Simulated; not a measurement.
# Al4O6, a composed functional: a self-consistent calculation at fixed positions

Program: an electronic-structure code (development build), plane waves with its own PAW datasets. The cell matches entry 1010951 of the Crystallography Open Database, at 1.045 times its volume per atom.

## Input

Lengths are in Å, energies in eV and positions fractional. Keys for the starting density, mixing and convergence are left out.

```yaml
crystal:
  lattice:
    - [5.2057938, 0.0, 0.0]
    - [2.96579045, 4.27836083, 0.0]
    - [2.96579045, 1.55278783, 3.98663342]
  atoms:
    - { symbol: Al, position: [0.35, 0.35, 0.35] }
    - { symbol: Al, position: [0.15, 0.15, 0.15] }
    - { symbol: Al, position: [0.65, 0.65, 0.65] }
    - { symbol: Al, position: [0.85, 0.85, 0.85] }
    - { symbol: O, position: [0.95, 0.55, 0.25] }
    - { symbol: O, position: [0.25, 0.95, 0.55] }
    - { symbol: O, position: [0.55, 0.25, 0.95] }
    - { symbol: O, position: [0.05, 0.45, 0.75] }
    - { symbol: O, position: [0.75, 0.05, 0.45] }
    - { symbol: O, position: [0.45, 0.75, 0.05] }
kpoints:
  mp_grid: { grid: [5, 5, 5], shift: [0.5, 0.5, 0.5] }
magnetization:
  spin_polarized: false
scf:
  occupations: { method: fermi_dirac }
  lower_state_search: "off"
hamiltonian:
  pseudopotentials: { kind: paw }
  xc:
    exchange: { pbe: { weight: 1.0, kappa: 0.813, mu: 0.1799 } }
    correlation: lyp
basis:
  ecutwfc: 420
```

## Result

- Free energy: -5535.5397 eV per cell, -553.5540 eV per atom (its zero depends on the PAW datasets)
- Energy extrapolated to zero smearing: -5535.5397 eV per cell
- Valence electrons: 48
- k-points at the start of the run: 19
- Spin: not polarised

Electrons near each atom are the smooth valence density's integral over a sphere (radii in Å: Al 1.40, O 0.95). The spheres may overlap, only waves up to 11 Å⁻¹ are summed, and the values aren't ionic charges.

| Atom | Electrons |
|---|---|
| Al 1 | 3.61 |
| Al 2 | 3.61 |
| Al 3 | 3.61 |
| Al 4 | 3.61 |
| O 5 | 5.89 |
| O 6 | 5.89 |
| O 7 | 5.89 |
| O 8 | 5.89 |
| O 9 | 5.89 |
| O 10 | 5.89 |

Long-wave Fourier components of the smooth valence density, as its integral over the cell times exp(-iG·r), in electrons:

| h k l | d, Å | Re | Im |
|---|---|---|---|
| 0 1 1 | 3.532 | -4.76 | 0.00 |
| 1 0 1 | 3.532 | -4.76 | 0.00 |
| 1 1 0 | 3.532 | -4.76 | 0.00 |
| 1 1 2 | 2.589 | 2.56 | 0.00 |
| 2 1 1 | 2.589 | 2.56 | 0.00 |
| 1 2 1 | 2.589 | 2.56 | 0.00 |
| 0 1 -1 | 2.415 | -10.6 | 0.00 |
| 1 -1 0 | 2.415 | -10.6 | 0.00 |
| 1 0 -1 | 2.415 | -10.6 | 0.00 |
| 2 2 2 | 2.198 | -20.8 | 0.00 |
| 0 2 1 | 2.116 | -16.6 | 0.00 |
| 0 1 2 | 2.116 | 16.6 | 0.00 |
| 1 0 2 | 2.116 | -16.6 | 0.00 |
| 1 2 0 | 2.116 | 16.6 | 0.00 |

This state isn't known to be the ground state.
